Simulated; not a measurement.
# TeBa, a composed functional: a self-consistent calculation at fixed positions

Program: an electronic-structure code (development build), plane waves with its own PAW datasets. The cell is a known structure type with other elements put in, at an estimated volume. It was generated, and needn't be a real material.

## Input

Lengths are in Å, energies in eV and positions fractional. Keys for the starting density, mixing and convergence are left out.

```yaml
crystal:
  lattice:
    - [3.955685, 0.0, 0.0]
    - [0.0, 3.955685, 0.0]
    - [0.0, 0.0, 3.955685]
  atoms:
    - { symbol: Te, position: [0.5, 0.5, 0.5] }
    - { symbol: Ba, position: [0.0, 0.0, 0.0] }
kpoints:
  mp_grid: { grid: [3, 3, 3], shift: [0, 0, 0] }
magnetization:
  spin_polarized: false
scf:
  occupations: { method: fermi_dirac }
hamiltonian:
  pseudopotentials: { kind: paw }
  xc:
    exchange: pbe
    correlation: pbe
    exx: { coeff: 0.33, omega: 0.105 }
basis:
  ecutwfc: 420
```

## Result

The hybrid ran on the mesh above. Its free energy and density were then corrected to a 5×5×5 mesh, by adding the change that a PBE run showed between the two meshes.

- Free energy: -12945.2710 eV per cell, -6472.6355 eV per atom (its zero depends on the PAW datasets)
- Valence electrons: 26
- k-points at the start of the run: 4
- Spin: not polarised

Electrons near each atom are the smooth valence density's integral over a sphere (radii in Å: Te 1.40, Ba 1.40). The spheres may overlap, only waves up to 11 Å⁻¹ are summed, and the values aren't ionic charges.

| Atom | Electrons |
|---|---|
| Te 1 | 14.33 |
| Ba 2 | 7.41 |

Long-wave Fourier components of the smooth valence density, as its integral over the cell times exp(-iG·r), in electrons:

| h k l | d, Å | Re | Im |
|---|---|---|---|
| 0 0 1 | 3.956 | -6.56 | 0.00 |
| 0 1 0 | 3.956 | -6.56 | 0.00 |
| 1 0 0 | 3.956 | -6.56 | 0.00 |
| 0 1 1 | 2.797 | 11.8 | 0.00 |
| 0 1 -1 | 2.797 | 11.8 | 0.00 |
| 1 0 1 | 2.797 | 11.8 | 0.00 |
| 1 0 -1 | 2.797 | 11.8 | 0.00 |
| 1 1 0 | 2.797 | 11.8 | 0.00 |
| 1 -1 0 | 2.797 | 11.8 | 0.00 |
| 1 1 1 | 2.284 | -5.19 | 0.00 |
| 1 1 -1 | 2.284 | -5.19 | 0.00 |
| 1 -1 1 | 2.284 | -5.19 | 0.00 |
| 1 -1 -1 | 2.284 | -5.19 | 0.00 |
| 0 0 2 | 1.978 | 6.64 | 0.00 |

This state isn't known to be the ground state.
